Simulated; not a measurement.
# Cs2C6Re, r2SCAN: a self-consistent calculation at fixed positions

Program: an electronic-structure code (development build), plane waves with its own PAW datasets. The cell is a known structure type with other elements put in, then strained and with its atoms displaced. It was generated, and needn't be a real material.

## Input

Lengths are in Å, energies in eV and positions fractional. Keys for the starting density, mixing and convergence are left out.

```yaml
crystal:
  lattice:
    - [-0.052721, 4.534135, 4.17551]
    - [4.201002, -0.010904, 4.133693]
    - [4.1571, 4.448417, 0.032997]
  atoms:
    - { symbol: Cs, position: [0.254131, 0.245022, 0.237622] }
    - { symbol: Cs, position: [0.749693, 0.752855, 0.735165] }
    - { symbol: C, position: [0.775105, 0.236156, 0.223368] }
    - { symbol: C, position: [0.220242, 0.765432, 0.240049] }
    - { symbol: C, position: [0.227067, 0.762451, 0.768903] }
    - { symbol: C, position: [0.7665, 0.2261, 0.768062] }
    - { symbol: C, position: [0.218126, 0.218213, 0.77267] }
    - { symbol: C, position: [0.774285, 0.760057, 0.225931] }
    - { symbol: Re, position: [0.990734, 0.995987, 0.999155] }
kpoints:
  mp_grid: { grid: [4, 4, 4], shift: [0.5, 0.0, 0.0] }
magnetization:
  spin_polarized: false
scf:
  occupations: { method: fermi_dirac }
  lower_state_search: "off"
hamiltonian:
  pseudopotentials: { kind: paw }
  xc: r2scan
basis:
  ecutwfc: 500
```

## Result

- Free energy: -23735.8697 eV per cell, -2637.3189 eV per atom (its zero depends on the PAW datasets)
- Energy extrapolated to zero smearing: -23735.7654 eV per cell
- Valence electrons: 57
- k-points at the start of the run: 32
- Spin: not polarised

Electrons near each atom are the smooth valence density's integral over a sphere (radii in Å: Cs 1.40, C 1.06, Re 1.40). The spheres may overlap, only waves up to 11 Å⁻¹ are summed, and the values aren't ionic charges.

| Atom | Electrons |
|---|---|
| Cs 1 | 6.77 |
| Cs 2 | 6.77 |
| C 3 | 3.37 |
| C 4 | 3.25 |
| C 5 | 3.38 |
| C 6 | 3.31 |
| C 7 | 3.50 |
| C 8 | 3.48 |
| Re 9 | 15.01 |

Long-wave Fourier components of the smooth valence density, as its integral over the cell times exp(-iG·r), in electrons:

| h k l | d, Å | Re | Im |
|---|---|---|---|
| 1 0 0 | 4.999 | 14.5 | 0.76 |
| 0 1 0 | 4.936 | 14.0 | 0.37 |
| 1 1 1 | 4.921 | 13.7 | 1.18 |
| 0 0 1 | 4.873 | 13.8 | 0.07 |
| 1 0 1 | 4.495 | 7.05 | 0.12 |
| 0 1 1 | 4.205 | 7.06 | -0.31 |
| 1 1 0 | 4.138 | 7.08 | 0.82 |
| 1 -1 0 | 3.105 | 10.6 | -0.06 |
| 2 1 1 | 3.071 | 10.5 | 0.84 |
| 1 1 2 | 3.037 | 10.1 | 1.96 |
| 0 1 -1 | 3.018 | 10.1 | -0.89 |
| 1 0 -1 | 2.952 | 9.84 | 0.22 |
| 1 2 1 | 2.946 | 9.66 | 0.92 |
| 2 0 1 | 2.703 | 7.39 | 0.87 |

This state isn't known to be the ground state.
